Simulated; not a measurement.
# Pb4F4I4Hg, r2SCAN: a self-consistent calculation at fixed positions

Program: an electronic-structure code (development build), plane waves with its own PAW datasets. The cell is a crystal's, with a point defect. It was generated, and needn't be a real material.

## Input

Lengths are in Å, energies in eV and positions fractional. Keys for the starting density, mixing and convergence are left out.

```yaml
crystal:
  lattice:
    - [9.232156, -0.080499, -0.071011]
    - [-0.04025, 4.60874, 0.028406]
    - [4.551607, 0.011329, 8.41459]
  atoms:
    - { symbol: Pb, position: [0.416045, 0.49975, 0.197262] }
    - { symbol: Pb, position: [0.910209, 0.491532, 0.190275] }
    - { symbol: Pb, position: [0.349329, 0.994174, 0.808329] }
    - { symbol: Pb, position: [0.847477, 0.967199, 0.809327] }
    - { symbol: F, position: [0.990437, 0.987437, 0.016975] }
    - { symbol: F, position: [0.503363, 0.995905, 0.00052] }
    - { symbol: F, position: [0.2616, 0.501985, 0.986546] }
    - { symbol: F, position: [0.750219, 0.49488, 0.994082] }
    - { symbol: I, position: [0.184232, 0.51018, 0.645728] }
    - { symbol: I, position: [0.659346, 0.477972, 0.664997] }
    - { symbol: I, position: [0.068015, 0.024789, 0.361807] }
    - { symbol: I, position: [0.581599, 0.019767, 0.334747] }
    - { symbol: Hg, position: [0.325718, 0.977552, 0.115876] }
kpoints:
  mp_grid: { grid: [3, 4, 2], shift: [0.5, 0.0, 0.5] }
magnetization:
  spin_polarized: false
scf:
  occupations: { method: cold, width: 0.2359 }
  lower_state_search: "off"
hamiltonian:
  pseudopotentials: { kind: paw }
  xc: r2scan
total_charge: -2
basis:
  ecutwfc: 500
```

## Result

- Free energy: -94837.8076 eV per cell, -7295.2160 eV per atom (its zero depends on the PAW datasets)
- Energy extrapolated to zero smearing: -94837.7917 eV per cell
- Valence electrons: 174
- k-points at the start of the run: 12
- Spin: not polarised

Electrons near each atom are the smooth valence density's integral over a sphere (radii in Å: Pb 1.40, F 0.96, I 1.40, Hg 1.40). The spheres may overlap, only waves up to 11 Å⁻¹ are summed, and the values aren't ionic charges.

| Atom | Electrons |
|---|---|
| Pb 1 | 12.13 |
| Pb 2 | 11.77 |
| Pb 3 | 11.91 |
| Pb 4 | 11.79 |
| F 5 | 6.66 |
| F 6 | 7.55 |
| F 7 | 6.68 |
| F 8 | 6.66 |
| I 9 | 15.13 |
| I 10 | 15.14 |
| I 11 | 15.27 |
| I 12 | 15.15 |
| Hg 13 | 20.94 |

Long-wave Fourier components of the smooth valence density, as its integral over the cell times exp(-iG·r), in electrons:

| h k l | d, Å | Re | Im |
|---|---|---|---|
| 0 0 1 | 8.449 | 23.2 | -12.0 |
| 1 0 0 | 8.153 | -11.0 | -15.5 |
| 1 0 1 | 8.049 | -16.8 | -5.04 |
| 1 0 -1 | 4.841 | 0.50 | -11.3 |
| 1 0 2 | 4.776 | -10.2 | 2.97 |
| 2 0 1 | 4.615 | 1.37 | 13.9 |
| 0 1 0 | 4.608 | 15.3 | -0.02 |
| 0 0 2 | 4.224 | -20.5 | -14.6 |
| 2 0 0 | 4.076 | -5.56 | 7.86 |
| 0 1 1 | 4.066 | 7.79 | -11.6 |
| 1 -1 0 | 4.048 | -7.46 | -11.9 |
| 0 1 -1 | 4.025 | 13.9 | 21.8 |
| 2 0 2 | 4.025 | 7.74 | 13.7 |
| 1 -1 1 | 4.015 | -11.9 | -3.91 |

This state isn't known to be the ground state.
